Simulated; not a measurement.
# Cl2H6, B3LYP5: a self-consistent calculation at fixed positions

Program: an electronic-structure code (development build), plane waves with its own PAW datasets. The cell is a known structure type with other elements put in, at an estimated volume. It was generated, and needn't be a real material.

## Input

Lengths are in Å, energies in eV and positions fractional. Keys for the starting density, mixing and convergence are left out.

```yaml
crystal:
  lattice:
    - [4.646472, 0.0, 0.0]
    - [-2.323236, 4.023964, 0.0]
    - [-2.323236, 1.341321, 4.119938]
  atoms:
    - { symbol: Cl, position: [0.0, 0.0, 0.0] }
    - { symbol: Cl, position: [0.5, 0.5, 0.5] }
    - { symbol: H, position: [0.88, 0.75, 0.75] }
    - { symbol: H, position: [0.25, 0.38, 0.75] }
    - { symbol: H, position: [0.62, 0.12, 0.75] }
    - { symbol: H, position: [0.12, 0.25, 0.25] }
    - { symbol: H, position: [0.75, 0.62, 0.25] }
    - { symbol: H, position: [0.38, 0.88, 0.25] }
kpoints:
  mp_grid: { grid: [3, 3, 3], shift: [0, 0, 0] }
magnetization:
  spin_polarized: false
scf:
  occupations: { method: methfessel_paxton, width: 0.124 }
hamiltonian:
  pseudopotentials: { kind: paw }
  xc: b3lyp5
total_charge: -1
basis:
  ecutwfc: 420
```

## Result

The hybrid ran on the mesh above. Its free energy and density were then corrected to a 5×5×5 mesh, by adding the change that a BLYP run showed between the two meshes.

- Free energy: -2247.7063 eV per cell, -280.9633 eV per atom (its zero depends on the PAW datasets)
- Valence electrons: 21
- k-points at the start of the run: 6
- Spin: not polarised

Electrons near each atom are the smooth valence density's integral over a sphere (radii in Å: Cl 1.28, H 0.66). The spheres may overlap, only waves up to 11 Å⁻¹ are summed, and the values aren't ionic charges.

| Atom | Electrons |
|---|---|
| Cl 1 | 6.41 |
| Cl 2 | 6.41 |
| H 3 | 0.62 |
| H 4 | 0.62 |
| H 5 | 0.62 |
| H 6 | 0.62 |
| H 7 | 0.62 |
| H 8 | 0.62 |

Long-wave Fourier components of the smooth valence density, as its integral over the cell times exp(-iG·r), in electrons:

| h k l | d, Å | Re | Im |
|---|---|---|---|
| 0 1 1 | 3.372 | 8.44 | 0.00 |
| 1 0 -1 | 3.372 | 8.44 | 0.00 |
| 1 -1 0 | 3.372 | 8.44 | 0.00 |
| 0 1 -1 | 2.451 | 4.49 | 0.00 |
| 1 0 1 | 2.451 | 4.49 | 0.00 |
| 1 -1 -2 | 2.451 | 4.49 | 0.00 |
| 1 1 0 | 2.323 | 2.80 | 0.00 |
| 1 -2 -1 | 2.323 | 2.80 | 0.00 |
| 2 -1 -1 | 2.323 | 2.80 | 0.00 |
| 0 0 2 | 2.060 | 0.42 | 0.00 |
| 1 1 1 | 2.024 | -2.17 | 0.00 |
| 1 1 -1 | 2.024 | 2.17 | 0.00 |
| 1 -2 0 | 2.024 | -2.17 | 0.00 |
| 2 -1 0 | 2.024 | 2.17 | 0.00 |

This state isn't known to be the ground state.
